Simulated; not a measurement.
# CuCrS2, a composed functional: a self-consistent calculation at fixed positions

Program: an electronic-structure code (development build), plane waves with its own PAW datasets. The cell is disordered. It was generated, and needn't be a real material.

## Input

Lengths are in Å, energies in eV and positions fractional. Keys for the starting density, mixing and convergence are left out.

```yaml
crystal:
  lattice:
    - [3.995505, 0.201038, 0.078581]
    - [-0.469672, 4.509234, -0.686496]
    - [-0.253631, 0.58083, 3.933199]
  atoms:
    - { symbol: Cu, position: [0.162122, 0.722331, 0.335975] }
    - { symbol: Cr, position: [0.477821, 0.238067, 0.055817] }
    - { symbol: S, position: [0.734172, 0.751796, 0.819887] }
    - { symbol: S, position: [0.959948, 0.222148, 0.607761] }
kpoints:
  mp_grid: { grid: [5, 4, 5], shift: [0.0, 0.5, 0.5] }
magnetization:
  spin_polarized: false
scf:
  occupations: { method: fermi_dirac }
  lower_state_search: "off"
hamiltonian:
  pseudopotentials: { kind: paw }
  xc: { exchange: { pbe: 0.37, rpw86: 0.63 }, correlation: pbe }
basis:
  ecutwfc: 420
```

## Result

- Free energy: -11854.6450 eV per cell, -2963.6612 eV per atom (its zero depends on the PAW datasets)
- Energy extrapolated to zero smearing: -11854.5059 eV per cell
- Valence electrons: 45
- k-points at the start of the run: 50
- Spin: not polarised

Electrons near each atom are the smooth valence density's integral over a sphere (radii in Å: Cu 1.40, Cr 1.40, S 1.32). The spheres may overlap, only waves up to 11 Å⁻¹ are summed, and the values aren't ionic charges.

| Atom | Electrons |
|---|---|
| Cu 1 | 18.16 |
| Cr 2 | 12.79 |
| S 3 | 5.19 |
| S 4 | 5.21 |

Long-wave Fourier components of the smooth valence density, as the integral over the cell of the density times exp(-iG·r), in electrons:

| h k l | d, Å | Re | Im |
|---|---|---|---|
| 0 1 0 | 4.578 | -1.28 | 5.17 |
| 1 0 0 | 3.992 | 0.92 | -10.6 |
| 0 0 1 | 3.981 | 0.63 | -11.8 |
| 1 -1 0 | 3.096 | -10.6 | -11.9 |
| 0 1 1 | 3.004 | 10.0 | -10.8 |
| 0 1 -1 | 3.004 | -6.79 | -15.2 |
| 1 1 0 | 2.929 | 7.36 | 16.0 |
| 1 0 -1 | 2.872 | -0.85 | 7.74 |
| 1 0 1 | 2.769 | -26.7 | 3.28 |
| 1 -1 -1 | 2.478 | 15.7 | -18.1 |
| 1 -1 1 | 2.411 | -0.52 | 5.36 |
| 1 1 -1 | 2.390 | -18.7 | 12.6 |
| 1 1 1 | 2.330 | 3.26 | -4.78 |
| 0 2 0 | 2.289 | -21.9 | -5.85 |

This state isn't known to be the ground state. Spin polarisation was switched off, and a magnetic state may lie much lower.
